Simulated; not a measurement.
# Se8Cu4Sm4, PBE: a self-consistent calculation at fixed positions

Program: an electronic-structure code (development build), plane waves with its own PAW datasets. The cell matches entry 1532583 of the Crystallography Open Database, at 1.014 times its volume per atom.

## Input

Lengths are in Å, energies in eV and positions fractional. Keys for the starting density, mixing and convergence are left out.

```yaml
crystal:
  lattice:
    - [6.695623, 0.0, 0.0]
    - [0.0, 7.415863, 0.0]
    - [-0.879959, 0.0, 7.049656]
  atoms:
    - { symbol: Se, position: [0.0984, 0.38962, 0.2814] }
    - { symbol: Se, position: [0.9016, 0.88962, 0.2186] }
    - { symbol: Se, position: [0.9016, 0.61038, 0.7186] }
    - { symbol: Se, position: [0.0984, 0.11038, 0.7814] }
    - { symbol: Cu, position: [0.0755, 0.6604, 0.0504] }
    - { symbol: Cu, position: [0.9245, 0.1604, 0.4496] }
    - { symbol: Cu, position: [0.9245, 0.3396, 0.9496] }
    - { symbol: Cu, position: [0.0755, 0.8396, 0.5504] }
    - { symbol: Sm, position: [0.30583, 0.04681, 0.19861] }
    - { symbol: Sm, position: [0.69417, 0.54681, 0.30139] }
    - { symbol: Sm, position: [0.69417, 0.95319, 0.80139] }
    - { symbol: Sm, position: [0.30583, 0.45319, 0.69861] }
    - { symbol: Se, position: [0.5768, 0.27476, 0.9992] }
    - { symbol: Se, position: [0.4232, 0.77476, 0.5008] }
    - { symbol: Se, position: [0.4232, 0.72524, 0.0008] }
    - { symbol: Se, position: [0.5768, 0.22524, 0.4992] }
kpoints:
  mp_grid: { grid: [3, 3, 3], shift: [0.5, 0.5, 0.5] }
magnetization:
  spin_polarized: false
scf:
  occupations: { method: fermi_dirac }
  lower_state_search: "off"
hamiltonian:
  pseudopotentials: { kind: paw }
  xc: pbe
basis:
  ecutwfc: 420
```

## Result

- Free energy: -103232.7605 eV per cell, -6452.0475 eV per atom (its zero depends on the PAW datasets)
- Energy extrapolated to zero smearing: -103231.1405 eV per cell
- Valence electrons: 268
- k-points at the start of the run: 10
- Spin: not polarised

Electrons near each atom are the smooth valence density's integral over a sphere (radii in Å: Se 1.40, Cu 1.40, Sm 1.40). The spheres may overlap, only waves up to 11 Å⁻¹ are summed, and the values aren't ionic charges.

| Atom | Electrons |
|---|---|
| Se 1 | 15.14 |
| Se 2 | 15.14 |
| Se 3 | 15.14 |
| Se 4 | 15.14 |
| Cu 5 | 18.56 |
| Cu 6 | 18.56 |
| Cu 7 | 18.56 |
| Cu 8 | 18.56 |
| Sm 9 | 13.65 |
| Sm 10 | 13.65 |
| Sm 11 | 13.65 |
| Sm 12 | 13.65 |
| Se 13 | 15.14 |
| Se 14 | 15.14 |
| Se 15 | 15.14 |
| Se 16 | 15.14 |

Long-wave Fourier components of the smooth valence density, as its integral over the cell times exp(-iG·r), in electrons:

| h k l | d, Å | Re | Im |
|---|---|---|---|
| 1 0 0 | 6.644 | 40.4 | 0.00 |
| 0 1 1 | 5.109 | -19.9 | 0.00 |
| 0 1 -1 | 5.109 | -19.9 | 0.00 |
| 1 1 0 | 4.949 | 17.9 | 0.00 |
| 1 -1 0 | 4.949 | -17.9 | 0.00 |
| 1 1 -1 | 4.238 | -10.1 | 0.00 |
| 1 -1 -1 | 4.238 | -10.1 | 0.00 |
| 1 1 1 | 3.885 | -29.8 | 0.00 |
| 1 -1 1 | 3.885 | -29.8 | 0.00 |
| 0 2 0 | 3.708 | -30.9 | 0.00 |
| 0 0 2 | 3.525 | 22.0 | 0.00 |
| 2 0 0 | 3.322 | 48.2 | 0.00 |
| 1 0 -2 | 3.287 | 5.44 | 0.00 |
| 0 2 1 | 3.282 | 7.62 | 0.00 |

This state isn't known to be the ground state.
